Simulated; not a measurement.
# Na2S, PBE: a self-consistent calculation at fixed positions

Program: an electronic-structure code (development build), plane waves with its own PAW datasets. The cell is a known structure type with other elements put in, at an estimated volume. It was generated, and needn't be a real material.

## Input

Lengths are in Å, energies in eV and positions fractional. Keys for the starting density, mixing and convergence are left out.

```yaml
crystal:
  lattice:
    - [0.0, 3.222417, 3.222417]
    - [3.222417, 0.0, 3.222417]
    - [3.222417, 3.222417, 0.0]
  atoms:
    - { symbol: Na, position: [0.25, 0.25, 0.25] }
    - { symbol: Na, position: [0.75, 0.75, 0.75] }
    - { symbol: S, position: [0.0, 0.0, 0.0] }
kpoints:
  mp_grid: { grid: [5, 5, 5], shift: [0.0, 0.0, 0.0] }
magnetization:
  spin_polarized: false
scf:
  occupations: { method: fermi_dirac, width: 0.0586 }
  lower_state_search: "off"
hamiltonian:
  pseudopotentials: { kind: paw }
  xc: pbe
basis:
  ecutwfc: 420
```

## Result

- Free energy: -3878.1214 eV per cell, -1292.7071 eV per atom (its zero depends on the PAW datasets)
- Energy extrapolated to zero smearing: -3878.1214 eV per cell
- Valence electrons: 24
- k-points at the start of the run: 10
- Spin: not polarised

Electrons near each atom are the smooth valence density's integral over a sphere (radii in Å: Na 1.40, S 1.32). The spheres may overlap, only waves up to 11 Å⁻¹ are summed, and the values aren't ionic charges.

| Atom | Electrons |
|---|---|
| Na 1 | 8.35 |
| Na 2 | 8.35 |
| S 3 | 5.34 |

Long-wave Fourier components of the smooth valence density, as its integral over the cell times exp(-iG·r), in electrons:

| h k l | d, Å | Re | Im |
|---|---|---|---|
| 1 1 1 | 3.721 | 3.74 | 0.00 |
| 0 1 0 | 3.721 | 3.74 | 0.00 |
| 1 0 0 | 3.721 | 3.74 | 0.00 |
| 0 0 1 | 3.721 | 3.74 | 0.00 |
| 0 1 1 | 3.222 | -10.7 | 0.00 |
| 1 0 1 | 3.222 | -10.7 | 0.00 |
| 1 1 0 | 3.222 | -10.7 | 0.00 |
| 1 1 2 | 2.279 | 12.9 | 0.00 |
| 1 2 1 | 2.279 | 12.9 | 0.00 |
| 1 -1 0 | 2.279 | 12.9 | 0.00 |
| 2 1 1 | 2.279 | 12.9 | 0.00 |
| 0 1 -1 | 2.279 | 12.9 | 0.00 |
| 1 0 -1 | 2.279 | 12.9 | 0.00 |
| 1 2 2 | 1.943 | 0.60 | 0.00 |

This state isn't known to be the ground state.
